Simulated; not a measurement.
# ReO6YSr2, PBEsol +U: a self-consistent calculation at fixed positions

Program: an electronic-structure code (development build), plane waves with its own PAW datasets. The cell matches entry 1534232 of the Crystallography Open Database, at 1.023 times its volume per atom.

## Input

Lengths are in Å, energies in eV and positions fractional. Keys for the starting density, mixing and convergence are left out.

```yaml
crystal:
  lattice:
    - [0.0, 4.129357, 4.129357]
    - [4.129357, 0.0, 4.129357]
    - [4.129357, 4.129357, 0.0]
  atoms:
    - { symbol: Re, position: [0.0, 0.0, 0.0], spin: 2.0 }
    - { symbol: O, position: [0.75, 0.25, 0.25] }
    - { symbol: O, position: [0.25, 0.75, 0.25] }
    - { symbol: O, position: [0.25, 0.75, 0.75] }
    - { symbol: O, position: [0.75, 0.25, 0.75] }
    - { symbol: O, position: [0.25, 0.25, 0.75] }
    - { symbol: O, position: [0.75, 0.75, 0.25] }
    - { symbol: "Y", position: [0.5, 0.5, 0.5] }
    - { symbol: Sr, position: [0.25, 0.25, 0.25] }
    - { symbol: Sr, position: [0.75, 0.75, 0.75] }
kpoints:
  mp_grid: { grid: [4, 4, 4], shift: [0.0, 0.0, 0.0] }
magnetization:
  spin_polarized: true
scf:
  occupations: { method: cold, width: 0.0169 }
hamiltonian:
  pseudopotentials: { kind: paw }
  xc: pbesol
  hubbard:
    projectors: all-electron-ortho-atomic
    sites: [{ species: Re, l: d, u_eff: 1.09 }]
    double_counting: amf
basis:
  ecutwfc: 420
```

## Result

- Free energy: -24891.6844 eV per cell, -2489.1684 eV per atom (its zero depends on the PAW datasets)
- Energy extrapolated to zero smearing: -24891.6843 eV per cell
- Valence electrons: 82
- k-points at the start of the run: 8
- Spin: collinear
- Total spin moment of the cell: about 2.0 μB

Electrons near each atom are the smooth valence density's integral over a sphere (radii in Å: Re 1.40, O 0.95, Y 1.40, Sr 1.40). The spheres may overlap, only waves up to 11 Å⁻¹ are summed, and the values aren't ionic charges. The spin moments are the program's own, from other spheres that don't overlap.

| Atom | Electrons | Spin moment, μB |
|---|---|---|
| Re 1 | 13.74 | 0.98 |
| O 2 | 5.68 | 0.04 |
| O 3 | 5.68 | 0.04 |
| O 4 | 5.68 | 0.04 |
| O 5 | 5.68 | 0.04 |
| O 6 | 5.68 | 0.04 |
| O 7 | 5.68 | 0.04 |
| Y 8 | 9.89 | 0.01 |
| Sr 9 | 7.96 | 0.01 |
| Sr 10 | 7.96 | 0.01 |

Eigenvalues of the Hubbard occupation matrices (spin up; spin down):

- Re 1 5d: 0.42 0.42 0.81 0.81 0.81; 0.30 0.30 0.30 0.40 0.40

Long-wave Fourier components of the smooth valence density, as its integral over the cell times exp(-iG·r), in electrons:

| h k l | d, Å | Re | Im |
|---|---|---|---|
| 0 0 1 | 4.768 | 3.41 | 0.00 |
| 0 1 0 | 4.768 | 3.41 | 0.00 |
| 1 0 0 | 4.768 | 3.41 | 0.00 |
| 1 1 1 | 4.768 | 3.41 | 0.00 |
| 0 1 1 | 4.129 | 15.6 | 0.00 |
| 1 0 1 | 4.129 | 15.6 | 0.00 |
| 1 1 0 | 4.129 | 15.6 | 0.00 |
| 0 1 -1 | 2.920 | 13.0 | 0.00 |
| 1 0 -1 | 2.920 | 13.0 | 0.00 |
| 1 1 2 | 2.920 | 13.0 | 0.00 |
| 1 -1 0 | 2.920 | 13.0 | 0.00 |
| 1 2 1 | 2.920 | 13.0 | 0.00 |
| 2 1 1 | 2.920 | 13.0 | 0.00 |
| 0 1 2 | 2.490 | 2.23 | 0.00 |

This state isn't known to be the ground state.
